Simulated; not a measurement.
# C4B2N2, r2SCAN: a self-consistent calculation at fixed positions

Program: an electronic-structure code (development build), plane waves with its own PAW datasets. The cell matches entry 1525962 of the Crystallography Open Database, at 0.995 times its volume per atom.

## Input

Lengths are in Å, energies in eV and positions fractional. Keys for the starting density, mixing and convergence are left out.

```yaml
crystal:
  lattice:
    - [3.547433, 0.0, 0.0]
    - [0.0, 3.592354, 0.0]
    - [0.0, 0.0, 3.546634]
  atoms:
    - { symbol: C, position: [0.5, 0.255, 0.25] }
    - { symbol: C, position: [0.5, 0.745, 0.75] }
    - { symbol: B, position: [0.0, 0.748, 0.25] }
    - { symbol: B, position: [0.0, 0.252, 0.75] }
    - { symbol: "N", position: [0.258, 0.0, 0.0] }
    - { symbol: "N", position: [0.742, 0.0, 0.5] }
    - { symbol: C, position: [0.742, 0.5, 0.0] }
    - { symbol: C, position: [0.258, 0.5, 0.5] }
kpoints:
  mp_grid: { grid: [5, 5, 5], shift: [0.5, 0.5, 0.5] }
magnetization:
  spin_polarized: false
scf:
  occupations: { method: fermi_dirac }
  lower_state_search: "off"
hamiltonian:
  pseudopotentials: { kind: paw }
  xc: r2scan
basis:
  ecutwfc: 500
```

## Result

- Free energy: -2090.4215 eV per cell, -261.3027 eV per atom (its zero depends on the PAW datasets)
- Energy extrapolated to zero smearing: -2090.4215 eV per cell
- Valence electrons: 32
- k-points at the start of the run: 27
- Spin: not polarised

Electrons near each atom are the smooth valence density's integral over a sphere (radii in Å: C 1.06, B 1.15, N 1.02). The spheres may overlap, only waves up to 11 Å⁻¹ are summed, and the values aren't ionic charges.

| Atom | Electrons |
|---|---|
| C 1 | 4.68 |
| C 2 | 4.68 |
| B 3 | 4.42 |
| B 4 | 4.42 |
| N 5 | 5.52 |
| N 6 | 5.52 |
| C 7 | 4.85 |
| C 8 | 4.85 |

Long-wave Fourier components of the smooth valence density, as the integral over the cell of the density times exp(-iG·r), in electrons:

| h k l | d, Å | Re | Im |
|---|---|---|---|
| 0 1 0 | 3.592 | 1.48 | 0.00 |
| 1 0 0 | 3.547 | -2.30 | 0.00 |
| 1 1 0 | 2.524 | -0.05 | 0.00 |
| 1 -1 0 | 2.524 | -0.05 | 0.00 |
| 0 1 1 | 2.524 | -1.36 | 0.00 |
| 0 1 -1 | 2.524 | 1.36 | 0.00 |
| 1 0 1 | 2.508 | 0.00 | -1.59 |
| 1 0 -1 | 2.508 | 0.00 | -1.59 |
| 1 1 1 | 2.057 | 3.88 | -7.39 |
| 1 1 -1 | 2.057 | -3.88 | -7.39 |
| 1 -1 1 | 2.057 | -3.88 | -7.39 |
| 1 -1 -1 | 2.057 | 3.88 | -7.39 |
| 0 2 0 | 1.796 | 2.86 | 0.00 |
| 2 0 0 | 1.774 | -2.85 | 0.00 |

This state isn't known to be the ground state.
